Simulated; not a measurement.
# O6Cu2Ge2, a composed functional: a self-consistent calculation at fixed positions

Program: an electronic-structure code (development build), plane waves with its own PAW datasets. The cell is disordered. It was generated, and needn't be a real material.

## Input

Lengths are in Å, energies in eV and positions fractional. Keys for the starting density, mixing and convergence are left out.

```yaml
crystal:
  lattice:
    - [5.241553, 0.848586, 0.148328]
    - [0.089741, 4.600481, -0.263735]
    - [0.015572, -0.495892, 5.07775]
  atoms:
    - { symbol: O, position: [0.092916, 0.259736, 0.118862] }
    - { symbol: O, position: [0.601744, 0.708218, 0.834643] }
    - { symbol: O, position: [0.335336, 0.479034, 0.787085] }
    - { symbol: O, position: [0.025843, 0.767504, 0.921479] }
    - { symbol: Cu, position: [0.893507, 0.730038, 0.360208] }
    - { symbol: Cu, position: [0.965978, 0.264679, 0.683518] }
    - { symbol: Ge, position: [0.369795, 0.873283, 0.336962] }
    - { symbol: Ge, position: [0.65731, 0.17327, 0.088572] }
    - { symbol: O, position: [0.273632, 0.387452, 0.410056] }
    - { symbol: O, position: [0.589488, 0.468374, 0.498206] }
kpoints:
  mp_grid: { grid: [4, 4, 4], shift: [0.5, 0.5, 0.5] }
magnetization:
  spin_polarized: false
scf:
  occupations: { method: fermi_dirac }
  lower_state_search: "off"
hamiltonian:
  pseudopotentials: { kind: paw }
  xc: { exchange: { rpbe: 0.86, rpw86: 0.14 }, correlation: pbe }
basis:
  ecutwfc: 420
```

## Result

- Free energy: -25272.2961 eV per cell, -2527.2296 eV per atom (its zero depends on the PAW datasets)
- Energy extrapolated to zero smearing: -25272.2018 eV per cell
- Valence electrons: 102
- k-points at the start of the run: 32
- Spin: not polarised

Electrons near each atom are the smooth valence density's integral over a sphere (radii in Å: O 0.95, Cu 1.40, Ge 1.40). The spheres may overlap, only waves up to 11 Å⁻¹ are summed, and the values aren't ionic charges.

| Atom | Electrons |
|---|---|
| O 1 | 5.39 |
| O 2 | 5.32 |
| O 3 | 5.28 |
| O 4 | 5.30 |
| Cu 5 | 18.14 |
| Cu 6 | 18.05 |
| Ge 7 | 12.50 |
| Ge 8 | 12.48 |
| O 9 | 5.41 |
| O 10 | 5.44 |

Long-wave Fourier components of the smooth valence density, as the integral over the cell of the density times exp(-iG·r), in electrons:

| h k l | d, Å | Re | Im |
|---|---|---|---|
| 1 0 0 | 5.223 | 13.0 | 7.82 |
| 0 0 1 | 5.036 | -11.0 | -8.11 |
| 0 1 0 | 4.478 | -5.47 | -2.04 |
| 1 1 0 | 3.753 | -3.29 | -2.85 |
| 1 0 1 | 3.707 | -5.79 | 11.2 |
| 0 1 -1 | 3.647 | -8.58 | 2.96 |
| 1 0 -1 | 3.549 | -5.99 | -4.76 |
| 1 1 -1 | 3.168 | -8.54 | -0.74 |
| 1 -1 0 | 3.130 | -1.46 | 5.63 |
| 0 1 1 | 3.110 | 24.0 | -19.3 |
| 1 1 1 | 2.872 | 20.2 | 19.9 |
| 1 -1 1 | 2.839 | -29.7 | 8.40 |
| 2 0 0 | 2.611 | 13.9 | 11.8 |
| 0 0 2 | 2.518 | -8.88 | 11.1 |

This state isn't known to be the ground state.
